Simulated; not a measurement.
# NdAgGa3, PBE: a self-consistent calculation at fixed positions

Program: an electronic-structure code (development build), plane waves with its own PAW datasets. The cell is a known structure type with other elements put in, then strained and with its atoms displaced. It was generated, and needn't be a real material.

## Input

Lengths are in Å, energies in eV and positions fractional. Keys for the starting density, mixing and convergence are left out.

```yaml
crystal:
  lattice:
    - [-0.006947, 4.264123, -0.002965]
    - [4.246698, -0.006947, -0.035118]
    - [2.163359, 2.132259, -5.259026]
  atoms:
    - { symbol: Nd, position: [0.591624, 0.55488, 0.867404] }
    - { symbol: Ag, position: [0.182213, 0.192039, 0.626541] }
    - { symbol: Ga, position: [0.960376, 0.940688, 0.066176] }
    - { symbol: Ga, position: [0.842364, 0.353894, 0.324616] }
    - { symbol: Ga, position: [0.306394, 0.790911, 0.374475] }
kpoints:
  mp_grid: { grid: [5, 5, 4], shift: [0.5, 0.0, 0.5] }
magnetization:
  spin_polarized: false
scf:
  occupations: { method: fermi_dirac }
  lower_state_search: "off"
hamiltonian:
  pseudopotentials: { kind: paw }
  xc: pbe
basis:
  ecutwfc: 420
```

## Result

- Free energy: -26270.5452 eV per cell, -5254.1090 eV per atom (its zero depends on the PAW datasets)
- Energy extrapolated to zero smearing: -26270.2200 eV per cell
- Valence electrons: 72
- k-points at the start of the run: 50
- Spin: not polarised

Electrons near each atom are the smooth valence density's integral over a sphere (radii in Å: Nd 1.40, Ag 1.40, Ga 1.40). The spheres may overlap, only waves up to 11 Å⁻¹ are summed, and the values aren't ionic charges.

| Atom | Electrons |
|---|---|
| Nd 1 | 11.54 |
| Ag 2 | 18.48 |
| Ga 3 | 12.46 |
| Ga 4 | 12.19 |
| Ga 5 | 12.22 |

Long-wave Fourier components of the smooth valence density, as its integral over the cell times exp(-iG·r), in electrons:

| h k l | d, Å | Re | Im |
|---|---|---|---|
| 0 0 1 | 5.239 | -7.11 | -3.14 |
| 0 1 1 | 3.958 | 9.63 | 9.37 |
| 1 0 1 | 3.952 | 7.98 | 10.4 |
| 1 0 0 | 3.948 | 11.0 | -7.26 |
| 0 1 0 | 3.913 | 3.12 | -5.36 |
| 1 -1 0 | 3.014 | 9.79 | -1.63 |
| 1 1 1 | 3.004 | 9.96 | 0.81 |
| 0 1 2 | 2.720 | -4.41 | -11.3 |
| 1 0 2 | 2.704 | -6.62 | -17.7 |
| 1 0 -1 | 2.700 | -5.79 | 19.3 |
| 0 1 -1 | 2.676 | -5.67 | 9.96 |
| 1 -1 -1 | 2.625 | 12.9 | -24.5 |
| 1 1 2 | 2.620 | 13.8 | 23.8 |
| 0 0 2 | 2.620 | -0.08 | 2.98 |

This state isn't known to be the ground state.
